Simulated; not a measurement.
# ErCl6, a composed functional: a self-consistent calculation at fixed positions

Program: an electronic-structure code (development build), plane waves with its own PAW datasets. The cell is a crystal's, with a point defect. It was generated, and needn't be a real material.

## Input

Lengths are in Å, energies in eV and positions fractional. Keys for the starting density, mixing and convergence are left out.

```yaml
crystal:
  lattice:
    - [3.551242, 5.539065, 0.295565]
    - [3.311716, -5.400312, -0.22556]
    - [2.207804, -0.21612, -6.008219]
  atoms:
    - { symbol: Er, position: [0.1682, 0.822622, 0.997575] }
    - { symbol: Cl, position: [0.222014, 0.212925, 0.771652] }
    - { symbol: Cl, position: [0.757709, 0.752152, 0.246889] }
    - { symbol: Cl, position: [0.423522, 0.080048, 0.221738] }
    - { symbol: Cl, position: [0.906828, 0.555493, 0.767292] }
    - { symbol: Cl, position: [0.596503, 0.954663, 0.723926] }
    - { symbol: Cl, position: [0.065177, 0.429376, 0.247837] }
kpoints:
  mp_grid: { grid: [3, 4, 3], shift: [0.0, 0.5, 0.0] }
magnetization:
  spin_polarized: false
scf:
  occupations: { method: fermi_dirac }
  lower_state_search: "off"
hamiltonian:
  pseudopotentials: { kind: paw }
  xc: { exchange: rpw86, correlation: pbe }
basis:
  ecutwfc: 420
```

## Result

- Free energy: -18728.6790 eV per cell, -2675.5256 eV per atom (its zero depends on the PAW datasets)
- Energy extrapolated to zero smearing: -18728.2497 eV per cell
- Valence electrons: 64
- k-points at the start of the run: 18
- Spin: not polarised

Electrons near each atom are the smooth valence density's integral over a sphere (radii in Å: Er 1.40, Cl 1.28). The spheres may overlap, only waves up to 11 Å⁻¹ are summed, and the values aren't ionic charges.

| Atom | Electrons |
|---|---|
| Er 1 | 20.02 |
| Cl 2 | 6.10 |
| Cl 3 | 5.98 |
| Cl 4 | 6.02 |
| Cl 5 | 5.99 |
| Cl 6 | 5.97 |
| Cl 7 | 6.12 |

Long-wave Fourier components of the smooth valence density, as its integral over the cell times exp(-iG·r), in electrons:

| h k l | d, Å | Re | Im |
|---|---|---|---|
| 0 0 1 | 6.011 | 20.9 | 0.20 |
| 1 0 0 | 5.733 | 10.8 | -14.8 |
| 1 -1 0 | 5.450 | -13.0 | -16.5 |
| 0 1 0 | 5.389 | 9.53 | 15.2 |
| 0 1 1 | 4.886 | 9.64 | 16.6 |
| 1 0 1 | 4.800 | 9.66 | -16.2 |
| 1 -1 -1 | 4.232 | -9.42 | -15.7 |
| 1 -1 1 | 3.868 | -8.75 | -15.4 |
| 1 0 -1 | 3.706 | 8.21 | -15.6 |
| 0 1 -1 | 3.486 | 4.92 | 11.8 |
| 1 1 1 | 3.356 | 15.6 | 1.27 |
| 2 -1 0 | 3.266 | -15.1 | 1.14 |
| 1 1 0 | 3.227 | -7.08 | -0.14 |
| 0 1 2 | 3.090 | 6.06 | 11.5 |

This state isn't known to be the ground state.
